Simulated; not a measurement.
# Yb2Cu2B2, a composed functional: a self-consistent calculation at fixed positions

Program: an electronic-structure code (development build), plane waves with its own PAW datasets. The cell is a known structure type with other elements put in, then strained and with its atoms displaced. It was generated, and needn't be a real material.

## Input

Lengths are in Å, energies in eV and positions fractional. Keys for the starting density, mixing and convergence are left out.

```yaml
crystal:
  lattice:
    - [2.0259, 3.516305, 0.024243]
    - [-1.992761, 3.497172, 0.014217]
    - [0.017359, 0.038442, 6.937648]
  atoms:
    - { symbol: Yb, position: [0.997573, 0.987268, 0.992447] }
    - { symbol: Yb, position: [0.981358, 0.032601, 0.506845] }
    - { symbol: Cu, position: [0.279399, 0.377282, 0.245969] }
    - { symbol: Cu, position: [0.662883, 0.66205, 0.759392] }
    - { symbol: B, position: [0.318283, 0.353099, 0.767137] }
    - { symbol: B, position: [0.645365, 0.68384, 0.256849] }
kpoints:
  mp_grid: { grid: [5, 5, 3], shift: [0.0, 0.5, 0.0] }
magnetization:
  spin_polarized: false
scf:
  occupations: { method: methfessel_paxton, width: 0.1948 }
  lower_state_search: "off"
hamiltonian:
  pseudopotentials: { kind: paw }
  xc: { exchange: { rpw86: 0.57, slater: 0.43 }, correlation: vwn5 }
basis:
  ecutwfc: 420
```

## Result

- Free energy: -41135.4684 eV per cell, -6855.9114 eV per atom (its zero depends on the PAW datasets)
- Energy extrapolated to zero smearing: -41135.5071 eV per cell
- Valence electrons: 92
- k-points at the start of the run: 38
- Spin: not polarised

Electrons near each atom are the smooth valence density's integral over a sphere (radii in Å: Yb 1.40, Cu 1.40, B 1.15). The spheres may overlap, only waves up to 11 Å⁻¹ are summed, and the values aren't ionic charges.

| Atom | Electrons |
|---|---|
| Yb 1 | 22.09 |
| Yb 2 | 22.04 |
| Cu 3 | 18.63 |
| Cu 4 | 18.68 |
| B 5 | 2.53 |
| B 6 | 2.48 |

Long-wave Fourier components of the smooth valence density, as its integral over the cell times exp(-iG·r), in electrons:

| h k l | d, Å | Re | Im |
|---|---|---|---|
| 0 0 1 | 6.937 | 1.69 | 1.96 |
| 1 1 0 | 3.506 | 18.3 | -0.76 |
| 1 0 0 | 3.501 | 22.9 | 0.13 |
| 0 1 0 | 3.473 | 14.2 | 0.40 |
| 0 0 2 | 3.469 | 1.12 | 1.75 |
| 1 1 1 | 3.143 | 22.3 | 5.85 |
| 1 0 1 | 3.138 | -25.3 | -4.74 |
| 1 1 -1 | 3.116 | -23.6 | -0.20 |
| 1 0 -1 | 3.113 | 24.4 | 1.65 |
| 0 1 1 | 3.107 | -20.8 | 9.10 |
| 0 1 -1 | 3.104 | 19.8 | 0.97 |
| 1 1 2 | 2.480 | 44.4 | 0.48 |
| 1 0 2 | 2.476 | 37.1 | 3.09 |
| 0 1 2 | 2.455 | 43.3 | -4.20 |

This state isn't known to be the ground state.
